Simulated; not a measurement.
# YRe, r2SCAN: a self-consistent calculation at fixed positions

Program: an electronic-structure code (development build), plane waves with its own PAW datasets. The cell is a known structure type with other elements put in, at an estimated volume. It was generated, and needn't be a real material.

## Input

Lengths are in Å, energies in eV and positions fractional. Keys for the starting density, mixing and convergence are left out.

```yaml
crystal:
  lattice:
    - [0.0, 2.62247241, 2.62247241]
    - [2.62247241, 0.0, 2.62247241]
    - [2.62247241, 2.62247241, 0.0]
  atoms:
    - { symbol: "Y", position: [0.0, 0.0, 0.0] }
    - { symbol: Re, position: [0.5, 0.5, 0.5] }
kpoints:
  mp_grid: { grid: [6, 6, 6], shift: [0.0, 0.0, 0.0] }
magnetization:
  spin_polarized: false
scf:
  occupations: { method: fermi_dirac }
  lower_state_search: "off"
hamiltonian:
  pseudopotentials: { kind: paw }
  xc: r2scan
basis:
  ecutwfc: 500
```

## Result

- Free energy: -14736.4888 eV per cell, -7368.2444 eV per atom (its zero depends on the PAW datasets)
- Energy extrapolated to zero smearing: -14736.4536 eV per cell
- Valence electrons: 26
- k-points at the start of the run: 16
- Spin: not polarised

Electrons near each atom are the smooth valence density's integral over a sphere (radii in Å: Y 1.40, Re 1.40). The spheres may overlap, only waves up to 11 Å⁻¹ are summed, and the values aren't ionic charges.

| Atom | Electrons |
|---|---|
| Y 1 | 9.69 |
| Re 2 | 13.99 |

Long-wave Fourier components of the smooth valence density, as its integral over the cell times exp(-iG·r), in electrons:

| h k l | d, Å | Re | Im |
|---|---|---|---|
| 0 1 0 | 3.028 | -3.00 | 0.00 |
| 1 0 0 | 3.028 | -3.00 | 0.00 |
| 1 1 1 | 3.028 | -3.00 | 0.00 |
| 0 0 1 | 3.028 | -3.00 | 0.00 |
| 0 1 1 | 2.623 | 11.6 | 0.00 |
| 1 0 1 | 2.623 | 11.6 | 0.00 |
| 1 1 0 | 2.623 | 11.6 | 0.00 |
| 1 1 2 | 1.854 | 6.32 | 0.00 |
| 1 2 1 | 1.854 | 6.32 | 0.00 |
| 1 -1 0 | 1.854 | 6.32 | 0.00 |
| 2 1 1 | 1.854 | 6.32 | 0.00 |
| 0 1 -1 | 1.854 | 6.32 | 0.00 |
| 1 0 -1 | 1.854 | 6.32 | 0.00 |
| 1 2 2 | 1.581 | -1.16 | 0.00 |

This state isn't known to be the ground state.
